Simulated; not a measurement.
# GaI, r2SCAN: a self-consistent calculation at fixed positions

Program: an electronic-structure code (development build), plane waves with its own PAW datasets. The cell is a known structure type with other elements put in, at an estimated volume. It was generated, and needn't be a real material.

## Input

Lengths are in Å, energies in eV and positions fractional. Keys for the starting density, mixing and convergence are left out.

```yaml
crystal:
  lattice:
    - [0.0, 3.257492, 3.257492]
    - [3.257492, 0.0, 3.257492]
    - [3.257492, 3.257492, 0.0]
  atoms:
    - { symbol: Ga, position: [0.0, 0.0, 0.0] }
    - { symbol: I, position: [0.25, 0.25, 0.25] }
kpoints:
  mp_grid: { grid: [5, 5, 5], shift: [0.0, 0.0, 0.0] }
magnetization:
  spin_polarized: false
scf:
  occupations: { method: fermi_dirac }
  lower_state_search: "off"
hamiltonian:
  pseudopotentials: { kind: paw }
  xc: r2scan
basis:
  ecutwfc: 500
```

## Result

- Free energy: -11317.8208 eV per cell, -5658.9104 eV per atom (its zero depends on the PAW datasets)
- Energy extrapolated to zero smearing: -11317.8192 eV per cell
- Valence electrons: 30
- k-points at the start of the run: 10
- Spin: not polarised

Electrons near each atom are the smooth valence density's integral over a sphere (radii in Å: Ga 1.40, I 1.40). The spheres may overlap, only waves up to 11 Å⁻¹ are summed, and the values aren't ionic charges.

| Atom | Electrons |
|---|---|
| Ga 1 | 11.76 |
| I 2 | 15.20 |

Long-wave Fourier components of the smooth valence density, as the integral over the cell of the density times exp(-iG·r), in electrons:

| h k l | d, Å | Re | Im |
|---|---|---|---|
| 0 0 1 | 3.761 | 10.1 | -12.0 |
| 0 1 0 | 3.761 | 10.1 | -12.0 |
| 1 0 0 | 3.761 | 10.1 | -12.0 |
| 1 1 1 | 3.761 | 10.1 | 12.0 |
| 0 1 1 | 3.257 | -1.31 | 0.00 |
| 1 0 1 | 3.257 | -1.31 | 0.00 |
| 1 1 0 | 3.257 | -1.31 | 0.00 |
| 0 1 -1 | 2.303 | 15.5 | 0.00 |
| 1 0 -1 | 2.303 | 15.5 | 0.00 |
| 1 1 2 | 2.303 | 15.5 | 0.00 |
| 1 -1 0 | 2.303 | 15.5 | 0.00 |
| 1 2 1 | 2.303 | 15.5 | 0.00 |
| 2 1 1 | 2.303 | 15.5 | 0.00 |
| 0 1 2 | 1.964 | 6.88 | 6.28 |

This state isn't known to be the ground state.
